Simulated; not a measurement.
# Te4VOs2, PBE: a self-consistent calculation at fixed positions

Program: an electronic-structure code (development build), plane waves with its own PAW datasets. The cell is a known structure type with other elements put in, at an estimated volume. It was generated, and needn't be a real material.

## Input

Lengths are in Å, energies in eV and positions fractional. Keys for the starting density, mixing and convergence are left out.

```yaml
crystal:
  lattice:
    - [0.0, 5.846036, 0.0]
    - [5.846036, 0.0, 0.0]
    - [2.923018, 2.923018, -5.937456]
  atoms:
    - { symbol: Te, position: [0.375, 0.375, 0.75] }
    - { symbol: Te, position: [0.625, 0.125, 0.25] }
    - { symbol: Te, position: [0.875, 0.875, 0.75] }
    - { symbol: Te, position: [0.125, 0.625, 0.25] }
    - { symbol: V, position: [0.0, 0.0, 0.0] }
    - { symbol: Os, position: [0.75, 0.25, 0.5] }
    - { symbol: Os, position: [0.5, 0.5, 0.0] }
kpoints:
  mp_grid: { grid: [4, 4, 3], shift: [0.0, 0.0, 0.0] }
magnetization:
  spin_polarized: false
scf:
  occupations: { method: fermi_dirac, width: 0.1069 }
  lower_state_search: "off"
hamiltonian:
  pseudopotentials: { kind: paw }
  xc: pbe
basis:
  ecutwfc: 420
```

## Result

- Free energy: -53597.4310 eV per cell, -7656.7759 eV per atom (its zero depends on the PAW datasets)
- Energy extrapolated to zero smearing: -53597.2899 eV per cell
- Valence electrons: 109
- k-points at the start of the run: 26
- Spin: not polarised

Electrons near each atom are the smooth valence density's integral over a sphere (radii in Å: Te 1.40, V 1.40, Os 1.40). The spheres may overlap, only waves up to 11 Å⁻¹ are summed, and the values aren't ionic charges.

| Atom | Electrons |
|---|---|
| Te 1 | 14.29 |
| Te 2 | 14.29 |
| Te 3 | 14.29 |
| Te 4 | 14.29 |
| V 5 | 12.24 |
| Os 6 | 14.91 |
| Os 7 | 14.91 |

Long-wave Fourier components of the smooth valence density, as its integral over the cell times exp(-iG·r), in electrons:

| h k l | d, Å | Re | Im |
|---|---|---|---|
| 0 0 1 | 5.938 | 11.4 | 0.00 |
| 0 1 0 | 5.245 | -2.16 | -13.1 |
| 0 1 1 | 5.245 | -2.16 | 13.1 |
| 1 0 0 | 5.245 | -2.16 | 13.1 |
| 1 0 1 | 5.245 | -2.16 | -13.1 |
| 1 1 1 | 4.134 | 10.0 | 0.00 |
| 1 -1 0 | 4.134 | 10.0 | 0.00 |
| 1 1 0 | 3.393 | 29.4 | 41.3 |
| 1 1 2 | 3.393 | 29.4 | -41.3 |
| 1 -1 1 | 3.393 | 29.4 | 41.3 |
| 1 -1 -1 | 3.393 | 29.4 | -41.3 |
| 0 1 2 | 3.278 | -1.03 | -9.85 |
| 0 1 -1 | 3.278 | -1.03 | 9.85 |
| 1 0 2 | 3.278 | -1.03 | 9.85 |

This state isn't known to be the ground state.
